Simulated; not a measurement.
# LuS2Rb, PBE with spin-orbit coupling: a self-consistent calculation at fixed positions

Program: an electronic-structure code (development build), plane waves with its own PAW datasets. The cell matches entry 4030790 of the Crystallography Open Database, at 1.028 times its volume per atom.

## Input

Lengths are in Å, energies in eV and positions fractional. Keys for the starting density, mixing and convergence are left out.

```yaml
crystal:
  lattice:
    - [2.013893, 3.488158, 0.0]
    - [-2.013893, 3.488158, 0.0]
    - [0.0, -2.325439, 7.682839]
  atoms:
    - { symbol: Lu, position: [0.5, 0.5, 0.5] }
    - { symbol: S, position: [0.2303, 0.2303, 0.6909] }
    - { symbol: S, position: [0.7697, 0.7697, 0.3091] }
    - { symbol: Rb, position: [0.0, 0.0, 0.0] }
kpoints:
  mp_grid: { grid: [5, 5, 3], shift: [0.5, 0.5, 0.0] }
magnetization:
  noncollinear: true
  spin_orbit: true
scf:
  occupations: { method: fermi_dirac }
hamiltonian:
  pseudopotentials: { kind: paw_fr }
  xc: pbe
basis:
  ecutwfc: 420
```

## Result

- Free energy: -19828.8338 eV per cell, -4957.2084 eV per atom (its zero depends on the PAW datasets)
- Energy extrapolated to zero smearing: -19828.8338 eV per cell
- Valence electrons: 46
- k-points at the start of the run: 24
- Spin: spinor wavefunctions, with every site's spin moment under 0.01 μB

Electrons near each atom are the smooth valence density's integral over a sphere (radii in Å: Lu 1.40, S 1.32, Rb 1.40). The spheres may overlap, only waves up to 11 Å⁻¹ are summed, and the values aren't ionic charges.

| Atom | Electrons |
|---|---|
| Lu 1 | 22.77 |
| S 2 | 5.38 |
| S 3 | 5.38 |
| Rb 4 | 7.49 |

Long-wave Fourier components of the smooth valence density, as its integral over the cell times exp(-iG·r), in electrons:

| h k l | d, Å | Re | Im |
|---|---|---|---|
| 0 0 1 | 7.683 | -19.4 | 0.00 |
| 0 0 2 | 3.841 | 19.1 | 0.00 |
| 1 0 0 | 3.449 | -12.7 | 0.00 |
| 0 1 0 | 3.449 | -12.7 | 0.00 |
| 1 1 -1 | 3.449 | -12.7 | 0.00 |
| 1 0 -1 | 3.339 | 16.7 | 0.00 |
| 0 1 -1 | 3.339 | 16.7 | 0.00 |
| 1 1 0 | 3.339 | 16.7 | 0.00 |
| 0 1 1 | 2.984 | 26.0 | 0.00 |
| 1 0 1 | 2.984 | 26.0 | 0.00 |
| 1 1 -2 | 2.984 | 26.0 | 0.00 |
| 0 1 -2 | 2.782 | -9.95 | 0.00 |
| 1 0 -2 | 2.782 | -9.95 | 0.00 |
| 1 1 1 | 2.782 | -9.95 | 0.00 |

This state isn't known to be the ground state.
